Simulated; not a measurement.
# Rb2H6, r2SCAN: a self-consistent calculation at fixed positions

Program: an electronic-structure code (development build), plane waves with its own PAW datasets. The cell is a known structure type with other elements put in, at an estimated volume, with no exact symmetry. It was generated, and needn't be a real material.

## Input

Lengths are in Å, energies in eV and positions fractional. Keys for the starting density, mixing and convergence are left out.

```yaml
crystal:
  lattice:
    - [2.77643526, 4.82418794, 0.0256533]
    - [-2.8617474, 4.87344244, -0.05871787]
    - [0.10317231, -3.24945287, 4.95547284]
  atoms:
    - { symbol: Rb, position: [0.992998, 0.002804, 0.994645] }
    - { symbol: Rb, position: [0.498017, 0.498199, 0.486419] }
    - { symbol: H, position: [0.863438, 0.61618, 0.740373] }
    - { symbol: H, position: [0.268691, 0.871075, 0.747793] }
    - { symbol: H, position: [0.60698, 0.253744, 0.750164] }
    - { symbol: H, position: [0.110342, 0.382648, 0.239716] }
    - { symbol: H, position: [0.743296, 0.103671, 0.211854] }
    - { symbol: H, position: [0.361903, 0.764001, 0.252858] }
kpoints:
  mp_grid: { grid: [4, 4, 4], shift: [0.0, 0.0, 0.0] }
magnetization:
  spin_polarized: false
scf:
  occupations: { method: fermi_dirac }
  lower_state_search: "off"
hamiltonian:
  pseudopotentials: { kind: paw }
  xc: r2scan
basis:
  ecutwfc: 500
```

## Result

- Free energy: -6638.9844 eV per cell, -829.8730 eV per atom (its zero depends on the PAW datasets)
- Energy extrapolated to zero smearing: -6638.9197 eV per cell
- Valence electrons: 24
- k-points at the start of the run: 36
- Spin: not polarised

Electrons near each atom are the smooth valence density's integral over a sphere (radii in Å: Rb 1.40, H 0.66). The spheres may overlap, only waves up to 11 Å⁻¹ are summed, and the values aren't ionic charges.

| Atom | Electrons |
|---|---|
| Rb 1 | 7.62 |
| Rb 2 | 7.61 |
| H 3 | 0.56 |
| H 4 | 0.56 |
| H 5 | 0.55 |
| H 6 | 0.56 |
| H 7 | 0.57 |
| H 8 | 0.56 |

Long-wave Fourier components of the smooth valence density, as its integral over the cell times exp(-iG·r), in electrons:

| h k l | d, Å | Re | Im |
|---|---|---|---|
| 0 0 1 | 4.943 | 0.22 | -0.30 |
| 1 0 0 | 4.628 | -0.18 | 0.16 |
| 0 1 0 | 4.620 | 0.05 | -0.09 |
| 1 1 -1 | 4.617 | -0.03 | 0.49 |
| 0 1 -1 | 4.150 | 12.1 | -0.76 |
| 1 1 0 | 4.046 | 11.7 | 0.24 |
| 1 0 -1 | 4.009 | 11.8 | 0.06 |
| 1 0 1 | 2.975 | 7.62 | 0.63 |
| 1 1 -2 | 2.954 | 7.49 | -0.67 |
| 0 1 1 | 2.917 | 7.66 | 0.17 |
| 1 2 -1 | 2.825 | 5.83 | -0.29 |
| 1 -1 0 | 2.818 | 5.63 | 0.18 |
| 2 1 -1 | 2.783 | 5.63 | -0.07 |
| 0 1 -2 | 2.572 | 0.21 | 0.25 |

This state isn't known to be the ground state.
